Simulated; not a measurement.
# Si2Ir2La, r2SCAN: a self-consistent calculation at fixed positions

Program: an electronic-structure code (development build), plane waves with its own PAW datasets. The cell is strained, with displaced atoms. It was generated, and needn't be a real material.

## Input

Lengths are in Å, energies in eV and positions fractional. Keys for the starting density, mixing and convergence are left out.

```yaml
crystal:
  lattice:
    - [0.003202, 4.124309, 0.004817]
    - [4.10993, 0.003202, 0.007058]
    - [2.047732, 2.057727, -5.153325]
  atoms:
    - { symbol: Si, position: [0.43488, 0.402283, 0.285494] }
    - { symbol: Si, position: [0.536489, 0.631485, 0.790152] }
    - { symbol: Ir, position: [0.748011, 0.277925, 0.49571] }
    - { symbol: Ir, position: [0.326513, 0.789428, 0.439977] }
    - { symbol: La, position: [0.003054, 0.978127, 0.038916] }
kpoints:
  mp_grid: { grid: [5, 5, 4], shift: [0.0, 0.5, 0.0] }
magnetization:
  spin_polarized: false
scf:
  occupations: { method: cold, width: 0.0493 }
  lower_state_search: "off"
hamiltonian:
  pseudopotentials: { kind: paw }
  xc: r2scan
basis:
  ecutwfc: 500
```

## Result

- Free energy: -31442.4694 eV per cell, -6288.4939 eV per atom (its zero depends on the PAW datasets)
- Energy extrapolated to zero smearing: -31442.4692 eV per cell
- Valence electrons: 53
- k-points at the start of the run: 51
- Spin: not polarised

Electrons near each atom are the smooth valence density's integral over a sphere (radii in Å: Si 1.40, Ir 1.40, La 1.40). The spheres may overlap, only waves up to 11 Å⁻¹ are summed, and the values aren't ionic charges.

| Atom | Electrons |
|---|---|
| Si 1 | 5.16 |
| Si 2 | 3.56 |
| Ir 3 | 16.37 |
| Ir 4 | 16.51 |
| La 5 | 8.36 |

Long-wave Fourier components of the smooth valence density, as its integral over the cell times exp(-iG·r), in electrons:

| h k l | d, Å | Re | Im |
|---|---|---|---|
| 0 0 1 | 5.159 | -19.8 | -7.47 |
| 1 0 0 | 3.833 | -3.64 | 0.94 |
| 1 0 1 | 3.827 | 6.10 | -1.36 |
| 0 1 0 | 3.823 | 3.75 | 0.92 |
| 0 1 1 | 3.814 | 6.76 | 0.21 |
| 1 1 1 | 2.913 | -13.4 | 3.68 |
| 1 -1 0 | 2.909 | -13.5 | 0.20 |
| 1 0 -1 | 2.644 | 9.89 | -2.29 |
| 0 1 -1 | 2.642 | 0.47 | 2.75 |
| 1 0 2 | 2.639 | 5.69 | -1.76 |
| 0 1 2 | 2.633 | -1.53 | -2.69 |
| 0 0 2 | 2.580 | 15.8 | 5.52 |
| 1 1 0 | 2.541 | 17.8 | -6.45 |
| 1 -1 1 | 2.535 | 18.3 | 1.89 |

This state isn't known to be the ground state.
